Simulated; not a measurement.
# Au4Ba2P8, a composed functional: a self-consistent calculation at fixed positions

Program: an electronic-structure code (development build), plane waves with its own PAW datasets. The cell is disordered. It was generated, and needn't be a real material.

## Input

Lengths are in Å, energies in eV and positions fractional. Keys for the starting density, mixing and convergence are left out.

```yaml
crystal:
  lattice:
    - [7.009959, 0.007858, -1.062557]
    - [0.373986, 7.076935, 1.822015]
    - [0.657672, -0.862063, 6.104655]
  atoms:
    - { symbol: Au, position: [0.055063, 0.378793, 0.804739] }
    - { symbol: Au, position: [0.633558, 0.754903, 0.844182] }
    - { symbol: Au, position: [0.193123, 0.193913, 0.196408] }
    - { symbol: Au, position: [0.894252, 0.62614, 0.471494] }
    - { symbol: Ba, position: [0.855234, 0.070781, 0.512314] }
    - { symbol: Ba, position: [0.106024, 0.78451, 0.012651] }
    - { symbol: P, position: [0.298412, 0.412917, 0.490111] }
    - { symbol: P, position: [0.614437, 0.441582, 0.665963] }
    - { symbol: P, position: [0.339948, 0.13531, 0.834651] }
    - { symbol: P, position: [0.53198, 0.329629, 0.171905] }
    - { symbol: P, position: [0.76055, 0.160507, 0.976558] }
    - { symbol: P, position: [0.420315, 0.027271, 0.500465] }
    - { symbol: P, position: [0.503095, 0.945611, 0.145295] }
    - { symbol: P, position: [0.856798, 0.435283, 0.142313] }
kpoints:
  mp_grid: { grid: [3, 3, 3], shift: [0.5, 0.0, 0.0] }
magnetization:
  spin_polarized: false
scf:
  occupations: { method: gaussian, width: 0.0103 }
  lower_state_search: "off"
hamiltonian:
  pseudopotentials: { kind: paw }
  xc:
    exchange: { pbe: { weight: 1.0, kappa: 0.552, mu: 0.2073 } }
    correlation: pbe
basis:
  ecutwfc: 420
```

## Result

- Free energy: -70342.6096 eV per cell, -5024.4721 eV per atom (its zero depends on the PAW datasets)
- Energy extrapolated to zero smearing: -70342.6093 eV per cell
- Valence electrons: 136
- k-points at the start of the run: 14
- Spin: not polarised

Electrons near each atom are the smooth valence density's integral over a sphere (radii in Å: Au 1.40, Ba 1.40, P 1.39). The spheres may overlap, only waves up to 11 Å⁻¹ are summed, and the values aren't ionic charges.

| Atom | Electrons |
|---|---|
| Au 1 | 17.88 |
| Au 2 | 17.72 |
| Au 3 | 17.94 |
| Au 4 | 17.79 |
| Ba 5 | 7.42 |
| Ba 6 | 7.37 |
| P 7 | 4.25 |
| P 8 | 4.16 |
| P 9 | 4.47 |
| P 10 | 4.29 |
| P 11 | 4.38 |
| P 12 | 4.35 |
| P 13 | 4.39 |
| P 14 | 4.43 |

Long-wave Fourier components of the smooth valence density, as its integral over the cell times exp(-iG·r), in electrons:

| h k l | d, Å | Re | Im |
|---|---|---|---|
| 0 1 0 | 7.266 | -9.56 | -9.11 |
| 1 0 0 | 7.082 | 19.9 | 4.53 |
| 0 0 1 | 6.152 | 6.67 | 8.35 |
| 1 1 0 | 5.122 | -46.9 | -17.6 |
| 1 -1 0 | 5.023 | 11.4 | 2.11 |
| 0 1 1 | 4.992 | -5.20 | -16.7 |
| 1 0 -1 | 4.751 | 6.89 | -8.66 |
| 1 0 1 | 4.545 | -22.3 | -12.5 |
| 0 1 -1 | 4.446 | 20.5 | 6.89 |
| 1 -1 -1 | 4.125 | 23.5 | 19.9 |
| 1 1 1 | 4.037 | 5.89 | -19.9 |
| 1 1 -1 | 3.843 | -3.85 | -5.03 |
| 1 -1 1 | 3.693 | -18.8 | 8.00 |
| 0 2 0 | 3.633 | -18.5 | -6.03 |

This state isn't known to be the ground state.
